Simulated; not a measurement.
# Co2Li2O4, a composed functional: a self-consistent calculation at fixed positions

Program: an electronic-structure code (development build), plane waves with its own PAW datasets. The cell is a known structure type with other elements put in, at an estimated volume. It was generated, and needn't be a real material.

## Input

Lengths are in Å, energies in eV and positions fractional. Keys for the starting density, mixing and convergence are left out.

```yaml
crystal:
  lattice:
    - [1.466677, 0.846787, 4.629911]
    - [0.0, -1.693575, 4.629911]
    - [4.400031, -2.540362, 0.0]
  atoms:
    - { symbol: Co, position: [0.0, 0.0, 0.0], spin: 3.0 }
    - { symbol: Co, position: [0.5, 0.5, 0.5], spin: 3.0 }
    - { symbol: Li, position: [0.25, 0.25, 0.25] }
    - { symbol: Li, position: [0.75, 0.75, 0.75] }
    - { symbol: O, position: [0.375, 0.375, 0.875] }
    - { symbol: O, position: [0.875, 0.875, 0.375] }
    - { symbol: O, position: [0.125, 0.125, 0.625] }
    - { symbol: O, position: [0.625, 0.625, 0.125] }
kpoints:
  mp_grid: { grid: [6, 6, 4], shift: [0.0, 0.0, 0.5] }
magnetization:
  spin_polarized: true
scf:
  occupations: { method: fermi_dirac }
hamiltonian:
  pseudopotentials: { kind: paw }
  xc: { exchange: rpw86, correlation: pbe }
basis:
  ecutwfc: 420
```

## Result

- Free energy: -13011.4519 eV per cell, -1626.4315 eV per atom (its zero depends on the PAW datasets)
- Energy extrapolated to zero smearing: -13011.4460 eV per cell
- Valence electrons: 64
- k-points at the start of the run: 42
- Spin: collinear, with every site's spin moment under 0.01 μB

Electrons near each atom are the smooth valence density's integral over a sphere (radii in Å: Co 1.39, Li 1.40, O 0.95). The spheres may overlap, only waves up to 11 Å⁻¹ are summed, and the values aren't ionic charges.

| Atom | Electrons |
|---|---|
| Co 1 | 16.90 |
| Co 2 | 16.90 |
| Li 3 | 3.61 |
| Li 4 | 3.61 |
| O 5 | 5.63 |
| O 6 | 5.63 |
| O 7 | 5.63 |
| O 8 | 5.63 |

Long-wave Fourier components of the smooth valence density, as its integral over the cell times exp(-iG·r), in electrons:

| h k l | d, Å | Re | Im |
|---|---|---|---|
| 1 1 0 | 4.630 | 24.6 | 0.00 |
| 0 1 1 | 2.499 | 19.2 | 0.00 |
| 1 0 1 | 2.499 | 19.2 | 0.00 |
| 0 0 2 | 2.499 | 19.2 | 0.00 |
| 0 1 -1 | 2.386 | 10.4 | 0.00 |
| 1 0 -1 | 2.386 | 10.4 | 0.00 |
| 1 1 2 | 2.386 | 10.4 | 0.00 |
| 2 2 0 | 2.315 | 10.4 | 0.00 |
| 1 2 1 | 2.050 | 35.0 | 0.00 |
| 2 1 1 | 2.050 | 35.0 | 0.00 |
| 1 1 -2 | 2.050 | 35.0 | 0.00 |
| 1 2 -1 | 1.875 | 15.3 | 0.00 |
| 2 1 -1 | 1.875 | 15.3 | 0.00 |
| 2 2 2 | 1.875 | 15.3 | 0.00 |

This state isn't known to be the ground state.
